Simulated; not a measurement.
# O10Sr2CsTa3, r2SCAN: a self-consistent calculation at fixed positions

Program: an electronic-structure code (development build), plane waves with its own PAW datasets. The cell is strained, with displaced atoms. It was generated, and needn't be a real material.

## Input

Lengths are in Å, energies in eV and positions fractional. Keys for the starting density, mixing and convergence are left out.

```yaml
crystal:
  lattice:
    - [3.84238437, 0.00647985, 0.0016501]
    - [0.00647985, 3.81700895, -0.0001377]
    - [0.00657496, -0.00054866, 15.23282725]
  atoms:
    - { symbol: O, position: [0.0051566, 0.49038568, 0.25979526] }
    - { symbol: O, position: [0.50326156, 0.97031167, 0.25485672] }
    - { symbol: O, position: [0.00724002, 0.49758174, 0.74773725] }
    - { symbol: O, position: [0.49696002, 0.99347171, 0.74264189] }
    - { symbol: Sr, position: [0.5026432, 0.49837805, 0.14511287] }
    - { symbol: Sr, position: [0.48920597, 0.50306692, 0.85889554] }
    - { symbol: O, position: [0.01282839, 0.99483735, 0.39914838] }
    - { symbol: O, position: [0.00149121, 0.00113263, 0.60247872] }
    - { symbol: Cs, position: [0.49376838, 0.50784074, 0.49599217] }
    - { symbol: Ta, position: [0.99257684, 0.00524796, 0.28289521] }
    - { symbol: Ta, position: [0.99577731, 0.03114528, 0.71553349] }
    - { symbol: O, position: [0.00363607, 0.01402835, 0.1273698] }
    - { symbol: O, position: [0.00718555, 0.96168543, 0.8745837] }
    - { symbol: O, position: [0.99810861, 0.49208861, 0.99744666] }
    - { symbol: O, position: [0.49945247, 0.00741892, 0.99973352] }
    - { symbol: Ta, position: [0.0230013, 0.9974669, 0.99950066] }
kpoints:
  mp_grid: { grid: [5, 5, 2], shift: [0.5, 0.5, 0.5] }
magnetization:
  spin_polarized: false
scf:
  occupations: { method: fermi_dirac }
  lower_state_search: "off"
hamiltonian:
  pseudopotentials: { kind: paw }
  xc: r2scan
basis:
  ecutwfc: 500
```

## Result

- Free energy: -48338.9901 eV per cell, -3021.1869 eV per atom (its zero depends on the PAW datasets)
- Energy extrapolated to zero smearing: -48338.9901 eV per cell
- Valence electrons: 128
- k-points at the start of the run: 25
- Spin: not polarised

Electrons near each atom are the smooth valence density's integral over a sphere (radii in Å: O 0.95, Sr 1.40, Cs 1.40, Ta 1.40). The spheres may overlap, only waves up to 11 Å⁻¹ are summed, and the values aren't ionic charges.

| Atom | Electrons |
|---|---|
| O 1 | 5.90 |
| O 2 | 5.88 |
| O 3 | 5.90 |
| O 4 | 5.87 |
| Sr 5 | 8.10 |
| Sr 6 | 8.10 |
| O 7 | 5.78 |
| O 8 | 5.83 |
| Cs 9 | 6.70 |
| Ta 10 | 12.31 |
| Ta 11 | 12.45 |
| O 12 | 5.80 |
| O 13 | 5.82 |
| O 14 | 5.93 |
| O 15 | 5.94 |
| Ta 16 | 12.59 |

Long-wave Fourier components of the smooth valence density, as the integral over the cell of the density times exp(-iG·r), in electrons:

| h k l | d, Å | Re | Im |
|---|---|---|---|
| 0 0 1 | 15.233 | 20.4 | -0.23 |
| 0 0 2 | 7.616 | -14.2 | 0.89 |
| 0 0 3 | 5.078 | 11.4 | 0.61 |
| 1 0 0 | 3.842 | 28.5 | -2.24 |
| 0 1 0 | 3.817 | 28.2 | -0.27 |
| 0 0 4 | 3.808 | 24.0 | 1.46 |
| 1 0 1 | 3.726 | 1.24 | -0.81 |
| 1 0 -1 | 3.725 | -0.11 | -1.42 |
| 0 1 -1 | 3.703 | -0.04 | 0.29 |
| 0 1 1 | 3.703 | 1.08 | 0.22 |
| 1 0 2 | 3.432 | -3.90 | -1.00 |
| 1 0 -2 | 3.429 | -5.60 | -1.77 |
| 0 1 -2 | 3.413 | -2.01 | 1.88 |
| 0 1 2 | 3.412 | -6.93 | -0.55 |

This state isn't known to be the ground state.
